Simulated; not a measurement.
# Bi2YIO4, revPBE0: a self-consistent calculation at fixed positions

Program: an electronic-structure code (development build), plane waves with its own PAW datasets. The cell is strained, with displaced atoms. It was generated, and needn't be a real material.

## Input

Lengths are in Å, energies in eV and positions fractional. Keys for the starting density, mixing and convergence are left out.

```yaml
crystal:
  lattice:
    - [3.917416, -0.010573, -0.016667]
    - [-0.010573, 3.854765, -0.014959]
    - [-0.040846, -0.036659, 9.675284]
  atoms:
    - { symbol: Bi, position: [0.547215, 0.528409, 0.754572] }
    - { symbol: Bi, position: [0.509581, 0.557858, 0.257282] }
    - { symbol: "Y", position: [0.038733, 0.957091, 0.000472] }
    - { symbol: I, position: [0.93573, 0.981256, 0.480306] }
    - { symbol: O, position: [0.528412, 0.029624, 0.846671] }
    - { symbol: O, position: [0.009046, 0.49621, 0.85088] }
    - { symbol: O, position: [0.516875, 0.967816, 0.111873] }
    - { symbol: O, position: [0.071525, 0.523817, 0.104538] }
kpoints:
  mp_grid: { grid: [3, 4, 1], shift: [0, 0, 0] }
magnetization:
  spin_polarized: false
scf:
  occupations: { method: gaussian, width: 0.0104 }
hamiltonian:
  pseudopotentials: { kind: paw }
  xc: revpbe0
basis:
  ecutwfc: 420
```

## Result

The hybrid ran on the mesh above. Its free energy and density were then corrected to a 5×5×2 mesh, by adding the change that a revPBE run showed between the two meshes.

- Free energy: -38463.0609 eV per cell, -4807.8826 eV per atom (its zero depends on the PAW datasets)
- Valence electrons: 82
- k-points at the start of the run: 7
- Spin: not polarised

Electrons near each atom are the smooth valence density's integral over a sphere (radii in Å: Bi 1.40, Y 1.40, I 1.40, O 0.95). The spheres may overlap, only waves up to 11 Å⁻¹ are summed, and the values aren't ionic charges.

| Atom | Electrons |
|---|---|
| Bi 1 | 12.95 |
| Bi 2 | 12.62 |
| Y 3 | 9.26 |
| I 4 | 15.14 |
| O 5 | 5.79 |
| O 6 | 5.80 |
| O 7 | 5.76 |
| O 8 | 5.79 |

Long-wave Fourier components of the smooth valence density, as the integral over the cell of the density times exp(-iG·r), in electrons:

| h k l | d, Å | Re | Im |
|---|---|---|---|
| 0 0 1 | 9.675 | 9.87 | 0.23 |
| 0 0 2 | 4.837 | -2.42 | 4.58 |
| 1 0 0 | 3.917 | -1.67 | 5.57 |
| 0 1 0 | 3.855 | -0.21 | 9.09 |
| 1 0 -1 | 3.642 | -1.21 | -6.53 |
| 1 0 1 | 3.620 | -7.26 | -7.62 |
| 0 1 -1 | 3.590 | -9.15 | 3.03 |
| 0 1 1 | 3.571 | -1.69 | -1.11 |
| 0 0 3 | 3.225 | -17.2 | -9.95 |
| 1 0 -2 | 3.057 | 33.8 | -2.71 |
| 1 0 2 | 3.032 | 27.1 | 1.08 |
| 0 1 -2 | 3.026 | 27.6 | -2.19 |
| 0 1 2 | 3.003 | 31.2 | 0.36 |
| 1 -1 0 | 2.755 | 10.2 | 4.47 |

This state isn't known to be the ground state.
